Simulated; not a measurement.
# CmO2, PBEsol +U with spin-orbit coupling: a self-consistent calculation at fixed positions

Program: an electronic-structure code (development build), plane waves with its own PAW datasets. The cell is a known structure type with other elements put in, at an estimated volume. It was generated, and needn't be a real material.

## Input

Lengths are in Å, energies in eV and positions fractional. Keys for the starting density, mixing and convergence are left out.

```yaml
crystal:
  lattice:
    - [0.0, 2.72913919, 2.72913919]
    - [2.72913919, 0.0, 2.72913919]
    - [2.72913919, 2.72913919, 0.0]
  atoms:
    - { symbol: Cm, position: [0.0, 0.0, 0.0] }
    - { symbol: O, position: [0.25, 0.25, 0.25] }
    - { symbol: O, position: [0.75, 0.75, 0.75] }
kpoints:
  mp_grid: { grid: [6, 6, 6], shift: [0.0, 0.0, 0.0] }
magnetization:
  noncollinear: true
  spin_orbit: true
scf:
  occupations: { method: gaussian, width: 0.0994 }
hamiltonian:
  pseudopotentials: { kind: paw_fr }
  xc: pbesol
  hubbard:
    projectors: all-electron-ortho-atomic
    sites: [{ species: Cm, l: f, u: 5.13, j: 0.76 }]
basis:
  ecutwfc: 420
```

## Result

- Free energy: -17228.7835 eV per cell, -5742.9278 eV per atom (its zero depends on the PAW datasets)
- Energy extrapolated to zero smearing: -17228.7835 eV per cell
- Valence electrons: 30
- k-points at the start of the run: 16
- Spin: spinor wavefunctions, with every site's spin moment under 0.01 μB

Electrons near each atom are the smooth valence density's integral over a sphere (radii in Å: Cm 1.40, O 0.95). The spheres may overlap, only waves up to 11 Å⁻¹ are summed, and the values aren't ionic charges.

| Atom | Electrons |
|---|---|
| Cm 1 | 15.20 |
| O 2 | 5.68 |
| O 3 | 5.68 |

Eigenvalues of the Hubbard occupation matrices (spin and orbital together):

- Cm 1 5f: 0.05 0.05 0.05 0.05 0.05 0.05 0.13 0.13 1.00 1.00 1.00 1.00 1.00 1.00

Long-wave Fourier components of the smooth valence density, as its integral over the cell times exp(-iG·r), in electrons:

| h k l | d, Å | Re | Im |
|---|---|---|---|
| 0 0 1 | 3.151 | 9.87 | 0.00 |
| 0 1 0 | 3.151 | 9.87 | 0.00 |
| 1 0 0 | 3.151 | 9.87 | 0.00 |
| 1 1 1 | 3.151 | 9.87 | 0.00 |
| 0 1 1 | 2.729 | -0.04 | 0.00 |
| 1 0 1 | 2.729 | -0.04 | 0.00 |
| 1 1 0 | 2.729 | -0.04 | 0.00 |
| 0 1 -1 | 1.930 | 10.7 | 0.00 |
| 1 0 -1 | 1.930 | 10.7 | 0.00 |
| 1 1 2 | 1.930 | 10.7 | 0.00 |
| 1 2 1 | 1.930 | 10.7 | 0.00 |
| 1 -1 0 | 1.930 | 10.7 | 0.00 |
| 2 1 1 | 1.930 | 10.7 | 0.00 |
| 1 1 -1 | 1.646 | 3.44 | 0.00 |

A later search on this cell and these settings reached a state 5.4 meV per atom lower, so the state above isn't the ground state. An open f shell has many self-consistent states, and a run often ends in a higher one.
